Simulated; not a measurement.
# Sn2Zr6, r2SCAN: a self-consistent calculation at fixed positions

Program: an electronic-structure code (development build), plane waves with its own PAW datasets. The cell is a known structure type with other elements put in, at an estimated volume, with no exact symmetry. It was generated, and needn't be a real material.

## Input

Lengths are in Å, energies in eV and positions fractional. Keys for the starting density, mixing and convergence are left out.

```yaml
crystal:
  lattice:
    - [5.99348951, -0.03414209, -0.08254475]
    - [-0.03414209, 5.80789158, 0.03004223]
    - [-0.08254475, 0.03004223, 5.89987667]
  atoms:
    - { symbol: Sn, position: [0.051664, 0.997358, 0.086099] }
    - { symbol: Sn, position: [0.46973, 0.496111, 0.486584] }
    - { symbol: Zr, position: [0.253417, 0.004596, 0.467755] }
    - { symbol: Zr, position: [0.548671, 0.780233, 0.018039] }
    - { symbol: Zr, position: [0.758128, 0.015261, 0.475261] }
    - { symbol: Zr, position: [0.446569, 0.270748, 0.980622] }
    - { symbol: Zr, position: [0.047091, 0.485079, 0.690823] }
    - { symbol: Zr, position: [0.974603, 0.445901, 0.213814] }
kpoints:
  mp_grid: { grid: [3, 3, 3], shift: [0.0, 0.0, 0.0] }
magnetization:
  spin_polarized: false
scf:
  occupations: { method: fermi_dirac, width: 0.0351 }
  lower_state_search: "off"
hamiltonian:
  pseudopotentials: { kind: paw }
  xc: r2scan
basis:
  ecutwfc: 500
```

## Result

- Free energy: -37247.0939 eV per cell, -4655.8867 eV per atom (its zero depends on the PAW datasets)
- Energy extrapolated to zero smearing: -37247.0762 eV per cell
- Valence electrons: 100
- k-points at the start of the run: 14
- Spin: not polarised

Electrons near each atom are the smooth valence density's integral over a sphere (radii in Å: Sn 1.40, Zr 1.40). The spheres may overlap, only waves up to 11 Å⁻¹ are summed, and the values aren't ionic charges.

| Atom | Electrons |
|---|---|
| Sn 1 | 12.54 |
| Sn 2 | 12.33 |
| Zr 3 | 10.10 |
| Zr 4 | 9.89 |
| Zr 5 | 9.93 |
| Zr 6 | 9.97 |
| Zr 7 | 9.95 |
| Zr 8 | 10.00 |

Long-wave Fourier components of the smooth valence density, as its integral over the cell times exp(-iG·r), in electrons:

| h k l | d, Å | Re | Im |
|---|---|---|---|
| 1 0 0 | 5.992 | 0.35 | -7.75 |
| 0 0 1 | 5.898 | -2.84 | -11.1 |
| 0 1 0 | 5.807 | 1.17 | -5.62 |
| 1 0 -1 | 4.263 | 0.14 | 4.93 |
| 1 -1 0 | 4.194 | 8.83 | 3.57 |
| 0 1 1 | 4.159 | 4.83 | -6.77 |
| 1 1 0 | 4.146 | 0.23 | -2.49 |
| 1 0 1 | 4.146 | 3.86 | -4.85 |
| 0 1 -1 | 4.117 | 5.09 | 8.68 |
| 1 -1 -1 | 3.462 | 4.72 | 0.00 |
| 1 1 -1 | 3.411 | 1.96 | 0.66 |
| 1 -1 1 | 3.376 | 1.71 | -8.24 |
| 1 1 1 | 3.373 | -12.9 | -10.2 |
| 2 0 0 | 2.996 | 22.4 | -2.26 |

This state isn't known to be the ground state.
